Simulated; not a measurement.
# Se2Cu3Cl2O6, r2SCAN: a self-consistent calculation at fixed positions

Program: an electronic-structure code (development build), plane waves with its own PAW datasets. The cell is a slab in vacuum. It was generated, and needn't be a real material.

## Input

Lengths are in Å, energies in eV and positions fractional. Keys for the starting density, mixing and convergence are left out.

```yaml
crystal:
  lattice:
    - [7.699208, 0.0, 0.0]
    - [1.642598, -5.161161, 0.0]
    - [0.0, 0.0, 21.44406678]
  atoms:
    - { symbol: Se, position: [0.795308, 0.933873, 0.45985535] }
    - { symbol: Se, position: [0.360484, 0.341272, 0.53661612] }
    - { symbol: Cu, position: [0.061249, 0.138023, 0.49655459] }
    - { symbol: Cu, position: [0.968646, 0.681528, 0.60361996] }
    - { symbol: Cu, position: [0.166717, 0.594717, 0.39638004] }
    - { symbol: Cl, position: [0.734685, 0.501842, 0.56424406] }
    - { symbol: Cl, position: [0.381823, 0.792725, 0.42883814] }
    - { symbol: O, position: [0.884702, 0.148187, 0.43126075] }
    - { symbol: O, position: [0.205078, 0.374854, 0.46653352] }
    - { symbol: O, position: [0.255276, 0.084062, 0.56861379] }
    - { symbol: O, position: [0.942678, 0.862206, 0.52661203] }
    - { symbol: O, position: [0.245247, 0.616376, 0.57631007] }
    - { symbol: O, position: [0.881918, 0.676372, 0.41797591] }
kpoints:
  mp_grid: { grid: [3, 4, 1], shift: [0.0, 0.0, 0.0] }
magnetization:
  spin_polarized: false
scf:
  occupations: { method: fermi_dirac }
  lower_state_search: "off"
hamiltonian:
  pseudopotentials: { kind: paw }
  xc: r2scan
efield:
  axis: 3
  dipole_correction: true
basis:
  ecutwfc: 500
```

## Result

- Free energy: -36416.9955 eV per cell, -2801.3073 eV per atom (its zero depends on the PAW datasets)
- Energy extrapolated to zero smearing: -36416.8881 eV per cell
- Valence electrons: 139
- k-points at the start of the run: 7
- Spin: not polarised

Electrons near each atom are the smooth valence density's integral over a sphere (radii in Å: Se 1.40, Cu 1.40, Cl 1.28, O 0.95). The spheres may overlap, only waves up to 11 Å⁻¹ are summed, and the values aren't ionic charges.

| Atom | Electrons |
|---|---|
| Se 1 | 17.06 |
| Se 2 | 15.65 |
| Cu 3 | 18.54 |
| Cu 4 | 18.26 |
| Cu 5 | 18.34 |
| Cl 6 | 6.14 |
| Cl 7 | 6.15 |
| O 8 | 5.82 |
| O 9 | 5.64 |
| O 10 | 5.48 |
| O 11 | 5.71 |
| O 12 | 5.67 |
| O 13 | 5.80 |

Long-wave Fourier components of the smooth valence density, as its integral over the cell times exp(-iG·r), in electrons:

| h k l | d, Å | Re | Im |
|---|---|---|---|
| 0 0 1 | 21.444 | -125 | -1.47 |
| 0 0 2 | 10.722 | 89.3 | 2.49 |
| 1 0 0 | 7.337 | 47.9 | -21.1 |
| 0 0 3 | 7.148 | -43.6 | -2.78 |
| 1 0 1 | 6.942 | -44.6 | 18.5 |
| 1 0 -1 | 6.942 | -39.3 | 18.4 |
| 1 0 2 | 6.055 | 28.7 | -10.3 |
| 1 0 -2 | 6.055 | 24.6 | -12.8 |
| 0 0 4 | 5.361 | 3.31 | 2.39 |
| 0 1 0 | 5.161 | -8.13 | 13.4 |
| 1 0 3 | 5.120 | -5.13 | -1.08 |
| 1 0 -3 | 5.120 | -11.6 | 7.76 |
| 0 1 1 | 5.018 | 4.56 | -9.71 |
| 0 1 -1 | 5.018 | 2.68 | -5.23 |

This state isn't known to be the ground state.
